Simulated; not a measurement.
# La3Ni2O10, r2SCAN: a self-consistent calculation at fixed positions

Program: an electronic-structure code (development build), plane waves with its own PAW datasets. The cell is a known structure type with other elements put in, at an estimated volume. It was generated, and needn't be a real material.

## Input

Lengths are in Å, energies in eV and positions fractional. Keys for the starting density, mixing and convergence are left out.

```yaml
crystal:
  lattice:
    - [3.886847, 3.912395, 0.0]
    - [3.886847, -3.912395, 0.0]
    - [2.974895, 0.0, -6.16485]
  atoms:
    - { symbol: La, position: [0.5, 0.5, 0.0] }
    - { symbol: La, position: [0.24319, 0.75681, 0.5] }
    - { symbol: La, position: [0.75681, 0.24319, 0.5] }
    - { symbol: Ni, position: [0.13397, 0.13397, 0.82162] }
    - { symbol: Ni, position: [0.86603, 0.86603, 0.17838] }
    - { symbol: O, position: [0.86059, 0.86059, 0.8941] }
    - { symbol: O, position: [0.13941, 0.13941, 0.1059] }
    - { symbol: O, position: [0.37728, 0.90258, 0.78779] }
    - { symbol: O, position: [0.09742, 0.62272, 0.21221] }
    - { symbol: O, position: [0.62272, 0.09742, 0.21221] }
    - { symbol: O, position: [0.90258, 0.37728, 0.78779] }
    - { symbol: O, position: [0.40242, 0.40242, 0.71862] }
    - { symbol: O, position: [0.59758, 0.59758, 0.28138] }
    - { symbol: O, position: [0.17857, 0.17857, 0.52311] }
    - { symbol: O, position: [0.82143, 0.82143, 0.47689] }
kpoints:
  mp_grid: { grid: [4, 4, 3], shift: [0.0, 0.0, 0.5] }
magnetization:
  spin_polarized: false
scf:
  occupations: { method: fermi_dirac }
  lower_state_search: "off"
hamiltonian:
  pseudopotentials: { kind: paw }
  xc: r2scan
basis:
  ecutwfc: 500
```

## Result

- Free energy: -36174.7129 eV per cell, -2411.6475 eV per atom (its zero depends on the PAW datasets)
- Energy extrapolated to zero smearing: -36174.4637 eV per cell
- Valence electrons: 129
- k-points at the start of the run: 17
- Spin: not polarised

Electrons near each atom are the smooth valence density's integral over a sphere (radii in Å: La 1.40, Ni 1.38, O 0.95). The spheres may overlap, only waves up to 11 Å⁻¹ are summed, and the values aren't ionic charges.

| Atom | Electrons |
|---|---|
| La 1 | 8.19 |
| La 2 | 8.20 |
| La 3 | 8.20 |
| Ni 4 | 18.75 |
| Ni 5 | 18.75 |
| O 6 | 5.54 |
| O 7 | 5.54 |
| O 8 | 5.59 |
| O 9 | 5.59 |
| O 10 | 5.59 |
| O 11 | 5.59 |
| O 12 | 5.70 |
| O 13 | 5.70 |
| O 14 | 5.61 |
| O 15 | 5.61 |

Long-wave Fourier components of the smooth valence density, as its integral over the cell times exp(-iG·r), in electrons:

| h k l | d, Å | Re | Im |
|---|---|---|---|
| 0 0 1 | 6.165 | 6.87 | 0.00 |
| 0 1 0 | 5.218 | 18.3 | 0.00 |
| 1 0 0 | 5.218 | 18.3 | 0.00 |
| 0 1 1 | 4.828 | 29.1 | 0.00 |
| 1 0 1 | 4.828 | 29.1 | 0.00 |
| 1 -1 0 | 3.912 | 34.1 | 0.00 |
| 1 1 1 | 3.845 | 27.4 | 0.00 |
| 1 1 0 | 3.501 | 3.89 | 0.00 |
| 0 1 -1 | 3.467 | -17.1 | 0.00 |
| 1 0 -1 | 3.467 | -17.1 | 0.00 |
| 1 -1 1 | 3.303 | 17.7 | 0.00 |
| 1 -1 -1 | 3.303 | 17.7 | 0.00 |
| 0 1 2 | 3.136 | 1.36 | 0.00 |
| 1 0 2 | 3.136 | 1.36 | 0.00 |

This state isn't known to be the ground state.
